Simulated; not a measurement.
# Rh2Ge3Au6, r2SCAN: a self-consistent calculation at fixed positions

Program: an electronic-structure code (development build), plane waves with its own PAW datasets. The cell is a known structure type with other elements put in, at an estimated volume. It was generated, and needn't be a real material.

## Input

Lengths are in Å, energies in eV and positions fractional. Keys for the starting density, mixing and convergence are left out.

```yaml
crystal:
  lattice:
    - [7.417415, 0.0, 0.0]
    - [-3.708708, 6.423672, 0.0]
    - [0.0, 0.0, 3.971563]
  atoms:
    - { symbol: Rh, position: [0.3333, 0.6667, 0.0] }
    - { symbol: Rh, position: [0.6667, 0.3333, 0.0] }
    - { symbol: Ge, position: [0.381, 0.0, 0.5] }
    - { symbol: Ge, position: [0.619, 0.619, 0.5] }
    - { symbol: Ge, position: [0.0, 0.381, 0.5] }
    - { symbol: Au, position: [0.7096, 0.0, 0.5] }
    - { symbol: Au, position: [0.2904, 0.2904, 0.5] }
    - { symbol: Au, position: [0.0, 0.7096, 0.5] }
    - { symbol: Au, position: [0.1888, 0.0, 0.0] }
    - { symbol: Au, position: [0.8112, 0.8112, 0.0] }
    - { symbol: Au, position: [0.0, 0.1888, 0.0] }
kpoints:
  mp_grid: { grid: [3, 3, 5], shift: [0.0, 0.0, 0.0] }
magnetization:
  spin_polarized: false
scf:
  occupations: { method: gaussian, width: 0.0659 }
  lower_state_search: "off"
hamiltonian:
  pseudopotentials: { kind: paw }
  xc: r2scan
basis:
  ecutwfc: 500
```

## Result

- Free energy: -104713.9232 eV per cell, -9519.4476 eV per atom (its zero depends on the PAW datasets)
- Energy extrapolated to zero smearing: -104713.9172 eV per cell
- Valence electrons: 190
- k-points at the start of the run: 12
- Spin: not polarised

Electrons near each atom are the smooth valence density's integral over a sphere (radii in Å: Rh 1.40, Ge 1.40, Au 1.40). The spheres may overlap, only waves up to 11 Å⁻¹ are summed, and the values aren't ionic charges.

| Atom | Electrons |
|---|---|
| Rh 1 | 15.90 |
| Rh 2 | 15.90 |
| Ge 3 | 13.25 |
| Ge 4 | 13.25 |
| Ge 5 | 13.25 |
| Au 6 | 18.14 |
| Au 7 | 18.14 |
| Au 8 | 18.14 |
| Au 9 | 18.43 |
| Au 10 | 18.43 |
| Au 11 | 18.43 |

Long-wave Fourier components of the smooth valence density, as its integral over the cell times exp(-iG·r), in electrons:

| h k l | d, Å | Re | Im |
|---|---|---|---|
| 1 0 0 | 6.424 | 16.8 | 0.00 |
| 0 1 0 | 6.424 | 16.8 | 0.00 |
| 1 -1 0 | 6.424 | 16.8 | 0.00 |
| 0 0 1 | 3.972 | -7.16 | 0.00 |
| 1 1 0 | 3.709 | -8.40 | -7.89 |
| 1 -2 0 | 3.709 | -8.40 | -7.89 |
| 2 -1 0 | 3.709 | -8.40 | 7.89 |
| 1 0 1 | 3.378 | 9.16 | 0.00 |
| 1 0 -1 | 3.378 | 9.16 | 0.00 |
| 0 1 1 | 3.378 | 9.16 | 0.00 |
| 0 1 -1 | 3.378 | 9.16 | 0.00 |
| 1 -1 1 | 3.378 | 9.15 | 0.00 |
| 1 -1 -1 | 3.378 | 9.15 | 0.00 |
| 2 0 0 | 3.212 | -14.5 | 0.00 |

This state isn't known to be the ground state.
